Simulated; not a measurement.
# BeO3H6I, B3LYP: a self-consistent calculation at fixed positions

Program: an electronic-structure code (development build), plane waves with its own PAW datasets. The system is an isolated atom, molecule or cluster in a periodic box.

## Input

Lengths are in Å, energies in eV and positions fractional. Keys for the starting density, mixing and convergence are left out.

```yaml
crystal:
  lattice:
    - [12.745238, 0.0, 0.0]
    - [0.0, 12.745238, 0.0]
    - [0.0, 0.0, 12.745238]
  atoms:
    - { symbol: Be, position: [0.5, 0.5, 0.5], spin: 2.0 }
    - { symbol: O, position: [0.56989327, 0.56989327, 0.56989327] }
    - { symbol: H, position: [0.571401063, 0.571401063, 0.645970247] }
    - { symbol: H, position: [0.621113852, 0.621113852, 0.546544668] }
    - { symbol: O, position: [0.56989327, 0.43010673, 0.43010673] }
    - { symbol: H, position: [0.621113852, 0.378886148, 0.453455332] }
    - { symbol: H, position: [0.571401063, 0.428598937, 0.354029753] }
    - { symbol: O, position: [0.43010673, 0.56989327, 0.43010673] }
    - { symbol: H, position: [0.378886148, 0.621113852, 0.453455332] }
    - { symbol: H, position: [0.428598937, 0.571401063, 0.354029753] }
    - { symbol: I, position: [0.391759707, 0.391759707, 0.608240293] }
kpoints:
  mp_grid: { grid: [1, 1, 1], shift: [0, 0, 0] }
magnetization:
  spin_polarized: true
scf:
  occupations: { method: gaussian, width: 0.0299 }
hamiltonian:
  pseudopotentials: { kind: paw }
  xc: b3lyp
basis:
  ecutwfc: 420
total_charge: 1
```

## Result

- Free energy: -9424.4674 eV per cell, -856.7698 eV per atom (its zero depends on the PAW datasets)
- Energy extrapolated to zero smearing: -9424.4674 eV per cell
- Valence electrons: 42
- k-points at the start of the run: 1
- Spin: collinear, with every site's spin moment under 0.01 μB

Electrons near each atom are the smooth valence density's integral over a sphere (radii in Å: Be 1.31, O 0.95, H 0.66, I 1.40). The spheres may overlap, only waves up to 11 Å⁻¹ are summed, and the values aren't ionic charges.

| Atom | Electrons |
|---|---|
| Be 1 | 4.82 |
| O 2 | 6.10 |
| H 3 | 1.01 |
| H 4 | 1.02 |
| O 5 | 6.10 |
| H 6 | 1.01 |
| H 7 | 1.02 |
| O 8 | 6.10 |
| H 9 | 1.01 |
| H 10 | 1.02 |
| I 11 | 15.14 |

Long-wave Fourier components of the smooth valence density, as its integral over the cell times exp(-iG·r), in electrons:

| h k l | d, Å | Re | Im |
|---|---|---|---|
| 0 0 1 | 12.745 | -34.5 | 7.21 |
| 0 1 0 | 12.745 | -34.6 | -7.15 |
| 1 0 0 | 12.745 | -34.6 | -7.15 |
| 0 1 1 | 9.012 | 33.5 | -0.04 |
| 0 1 -1 | 9.012 | 23.7 | 10.0 |
| 1 0 1 | 9.012 | 33.5 | -0.04 |
| 1 0 -1 | 9.012 | 23.7 | 10.0 |
| 1 1 0 | 9.012 | 23.9 | 10.0 |
| 1 -1 0 | 9.012 | 33.6 | 0.00 |
| 1 1 1 | 7.359 | -27.5 | -9.13 |
| 1 1 -1 | 7.359 | -13.3 | -4.55 |
| 1 -1 1 | 7.359 | -27.4 | 9.12 |
| 1 -1 -1 | 7.359 | -27.4 | -9.12 |
| 0 0 2 | 6.373 | 16.8 | -9.31 |

This state isn't known to be the ground state.
